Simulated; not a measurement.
# Y2O6Mn2, r2SCAN: a self-consistent calculation at fixed positions

Program: an electronic-structure code (development build), plane waves with its own PAW datasets. The cell is a slab in vacuum. It was generated, and needn't be a real material.

## Input

Lengths are in Å, energies in eV and positions fractional. Keys for the starting density, mixing and convergence are left out.

```yaml
crystal:
  lattice:
    - [3.835129, 0.0, 0.0]
    - [0.000928, 3.819607, 0.0]
    - [0.0, 0.0, 17.005151]
  atoms:
    - { symbol: "Y", position: [0.000789, 0.999071, 0.167678] }
    - { symbol: "Y", position: [0.989264, 0.990357, 0.393644] }
    - { symbol: O, position: [0.009028, 0.500473, 0.0561] }
    - { symbol: O, position: [0.010928, 0.515192, 0.283037] }
    - { symbol: O, position: [0.494911, 0.980226, 0.052955] }
    - { symbol: O, position: [0.491355, 0.01516, 0.279726] }
    - { symbol: O, position: [0.495646, 0.475725, 0.16551] }
    - { symbol: O, position: [0.518297, 0.524598, 0.394069] }
    - { symbol: Mn, position: [0.505208, 0.507544, 0.063526] }
    - { symbol: Mn, position: [0.495223, 0.500663, 0.280606] }
kpoints:
  mp_grid: { grid: [5, 5, 1], shift: [0.0, 0.5, 0.0] }
magnetization:
  spin_polarized: false
scf:
  occupations: { method: fermi_dirac, width: 0.0207 }
  lower_state_search: "off"
hamiltonian:
  pseudopotentials: { kind: paw }
  xc: r2scan
basis:
  ecutwfc: 500
```

## Result

- Free energy: -18943.1863 eV per cell, -1894.3186 eV per atom (its zero depends on the PAW datasets)
- Energy extrapolated to zero smearing: -18943.1724 eV per cell
- Valence electrons: 88
- k-points at the start of the run: 13
- Spin: not polarised

Electrons near each atom are the smooth valence density's integral over a sphere (radii in Å: Y 1.40, O 0.95, Mn 1.40). The spheres may overlap, only waves up to 11 Å⁻¹ are summed, and the values aren't ionic charges.

| Atom | Electrons |
|---|---|
| Y 1 | 8.56 |
| Y 2 | 8.54 |
| O 3 | 5.65 |
| O 4 | 5.74 |
| O 5 | 5.66 |
| O 6 | 5.74 |
| O 7 | 5.81 |
| O 8 | 5.62 |
| Mn 9 | 15.84 |
| Mn 10 | 15.87 |

Long-wave Fourier components of the smooth valence density, as its integral over the cell times exp(-iG·r), in electrons:

| h k l | d, Å | Re | Im |
|---|---|---|---|
| 0 0 1 | 17.005 | 15.0 | -60.6 |
| 0 0 2 | 8.503 | -9.18 | -5.98 |
| 0 0 3 | 5.668 | 16.1 | -14.1 |
| 0 0 4 | 4.251 | 0.69 | -22.1 |
| 1 0 0 | 3.835 | -20.5 | -0.19 |
| 0 1 0 | 3.820 | -20.4 | 1.71 |
| 1 0 1 | 3.741 | -9.15 | 12.9 |
| 1 0 -1 | 3.741 | -8.22 | -14.5 |
| 0 1 1 | 3.727 | -7.82 | 13.6 |
| 0 1 -1 | 3.727 | -8.98 | -14.0 |
| 1 0 2 | 3.496 | 1.36 | 5.09 |
| 1 0 -2 | 3.496 | 2.87 | -2.90 |
| 0 1 2 | 3.484 | 1.16 | 5.32 |
| 0 1 -2 | 3.484 | 3.18 | -2.46 |

This state isn't known to be the ground state.
